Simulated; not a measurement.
# Na2O4Cu2, r2SCAN +U: a self-consistent calculation at fixed positions

Program: an electronic-structure code (development build), plane waves with its own PAW datasets. The cell matches entry 1529687 of the Crystallography Open Database, at 0.989 times its volume per atom.

## Input

Lengths are in Å, energies in eV and positions fractional. Keys for the starting density, mixing and convergence are left out.

```yaml
crystal:
  lattice:
    - [3.16350741, 1.36846899, 0.0]
    - [3.16350741, -1.36846899, 0.0]
    - [6.21986441, 0.0, -10.44760376]
  atoms:
    - { symbol: Na, position: [0.5, 0.5, 0.25] }
    - { symbol: Na, position: [0.5, 0.5, 0.75] }
    - { symbol: O, position: [0.3334, 0.3334, 0.11135] }
    - { symbol: O, position: [0.3334, 0.3334, 0.61135] }
    - { symbol: O, position: [0.6666, 0.6666, 0.38865] }
    - { symbol: O, position: [0.6666, 0.6666, 0.88865] }
    - { symbol: Cu, position: [0.0, 0.0, 0.0] }
    - { symbol: Cu, position: [0.0, 0.0, 0.5] }
kpoints:
  mp_grid: { grid: [7, 7, 2], shift: [0.5, 0.5, 0.0] }
magnetization:
  spin_polarized: true
scf:
  occupations: { method: fermi_dirac, width: 0.0112 }
hamiltonian:
  pseudopotentials: { kind: paw }
  xc: r2scan
  hubbard:
    projectors: all-electron-ortho-atomic
    sites: [{ species: Cu, l: d, u_eff: 5.11 }]
basis:
  ecutwfc: 500
```

## Result

- Free energy: -18510.1225 eV per cell, -2313.7653 eV per atom (its zero depends on the PAW datasets)
- Energy extrapolated to zero smearing: -18510.1225 eV per cell
- Valence electrons: 80
- k-points at the start of the run: 32
- Spin: collinear, with every site's spin moment under 0.01 μB

Electrons near each atom are the smooth valence density's integral over a sphere (radii in Å: Na 1.40, O 0.95, Cu 1.40). The spheres may overlap, only waves up to 11 Å⁻¹ are summed, and the values aren't ionic charges.

| Atom | Electrons |
|---|---|
| Na 1 | 8.43 |
| Na 2 | 8.43 |
| O 3 | 5.67 |
| O 4 | 5.67 |
| O 5 | 5.67 |
| O 6 | 5.67 |
| Cu 7 | 19.86 |
| Cu 8 | 19.86 |

Long-wave Fourier components of the smooth valence density, as its integral over the cell times exp(-iG·r), in electrons:

| h k l | d, Å | Re | Im |
|---|---|---|---|
| 0 0 2 | 5.224 | 22.1 | 0.00 |
| 1 1 2 | 3.163 | 30.0 | 0.00 |
| 1 1 0 | 2.718 | 31.8 | 0.00 |
| 1 1 4 | 2.694 | 52.5 | 0.00 |
| 0 0 4 | 2.612 | 24.1 | 0.00 |
| 0 1 0 | 2.445 | 6.21 | 0.00 |
| 1 0 0 | 2.445 | 6.21 | 0.00 |
| 0 1 2 | 2.440 | 23.8 | 0.00 |
| 1 0 2 | 2.440 | 23.8 | 0.00 |
| 0 1 -2 | 2.041 | 43.7 | 0.00 |
| 1 0 -2 | 2.041 | 43.7 | 0.00 |
| 1 0 4 | 2.033 | 14.5 | 0.00 |
| 0 1 4 | 2.033 | 14.5 | 0.00 |
| 1 1 -2 | 2.024 | 0.76 | 0.00 |

This state isn't known to be the ground state.
